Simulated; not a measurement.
# ZrF6N, PBE: a self-consistent calculation at fixed positions

Program: an electronic-structure code (development build), plane waves with its own PAW datasets. The cell is a crystal's, with a point defect. It was generated, and needn't be a real material.

## Input

Lengths are in Å, energies in eV and positions fractional. Keys for the starting density, mixing and convergence are left out.

```yaml
crystal:
  lattice:
    - [2.344077, 4.193964, 0.069502]
    - [-2.336168, 4.189398, 0.041333]
    - [0.026384, 0.059934, 4.482544]
  atoms:
    - { symbol: Zr, position: [0.976493, 0.016319, 0.990234] }
    - { symbol: F, position: [0.661168, 0.338253, 0.297657] }
    - { symbol: F, position: [0.024131, 0.652745, 0.252581] }
    - { symbol: F, position: [0.347825, 0.984647, 0.237785] }
    - { symbol: F, position: [0.009834, 0.32635, 0.752948] }
    - { symbol: F, position: [0.340903, 0.653093, 0.726476] }
    - { symbol: F, position: [0.685033, 0.958051, 0.750629] }
    - { symbol: "N", position: [0.6747, 0.656048, 0.482857] }
kpoints:
  mp_grid: { grid: [5, 5, 4], shift: [0.0, 0.5, 0.5] }
magnetization:
  spin_polarized: false
scf:
  occupations: { method: fermi_dirac, width: 0.1403 }
  lower_state_search: "off"
hamiltonian:
  pseudopotentials: { kind: paw }
  xc: pbe
basis:
  ecutwfc: 420
```

## Result

- Free energy: -9414.5404 eV per cell, -1176.8176 eV per atom (its zero depends on the PAW datasets)
- Energy extrapolated to zero smearing: -9414.3948 eV per cell
- Valence electrons: 59
- k-points at the start of the run: 50
- Spin: not polarised

Electrons near each atom are the smooth valence density's integral over a sphere (radii in Å: Zr 1.40, F 0.96, N 1.02). The spheres may overlap, only waves up to 11 Å⁻¹ are summed, and the values aren't ionic charges.

| Atom | Electrons |
|---|---|
| Zr 1 | 10.75 |
| F 2 | 6.68 |
| F 3 | 6.69 |
| F 4 | 6.67 |
| F 5 | 6.75 |
| F 6 | 6.67 |
| F 7 | 6.72 |
| N 8 | 4.08 |

Long-wave Fourier components of the smooth valence density, as its integral over the cell times exp(-iG·r), in electrons:

| h k l | d, Å | Re | Im |
|---|---|---|---|
| 0 0 1 | 4.481 | 2.02 | 0.36 |
| 1 1 0 | 4.191 | 5.39 | -2.91 |
| 1 0 0 | 4.089 | 5.58 | 3.62 |
| 0 1 0 | 4.083 | 4.49 | 3.88 |
| 1 1 1 | 3.102 | 4.92 | 1.97 |
| 1 0 1 | 3.056 | 7.50 | -1.41 |
| 0 1 1 | 3.022 | 9.12 | -1.79 |
| 1 1 -1 | 3.021 | 4.53 | 2.63 |
| 0 1 -1 | 3.014 | 9.30 | -3.06 |
| 1 0 -1 | 2.986 | 8.88 | -4.06 |
| 2 1 0 | 2.401 | -6.46 | 1.38 |
| 1 2 0 | 2.397 | -8.94 | -1.91 |
| 1 -1 0 | 2.340 | -6.09 | 2.89 |
| 0 0 2 | 2.241 | -19.6 | 1.82 |

This state isn't known to be the ground state.
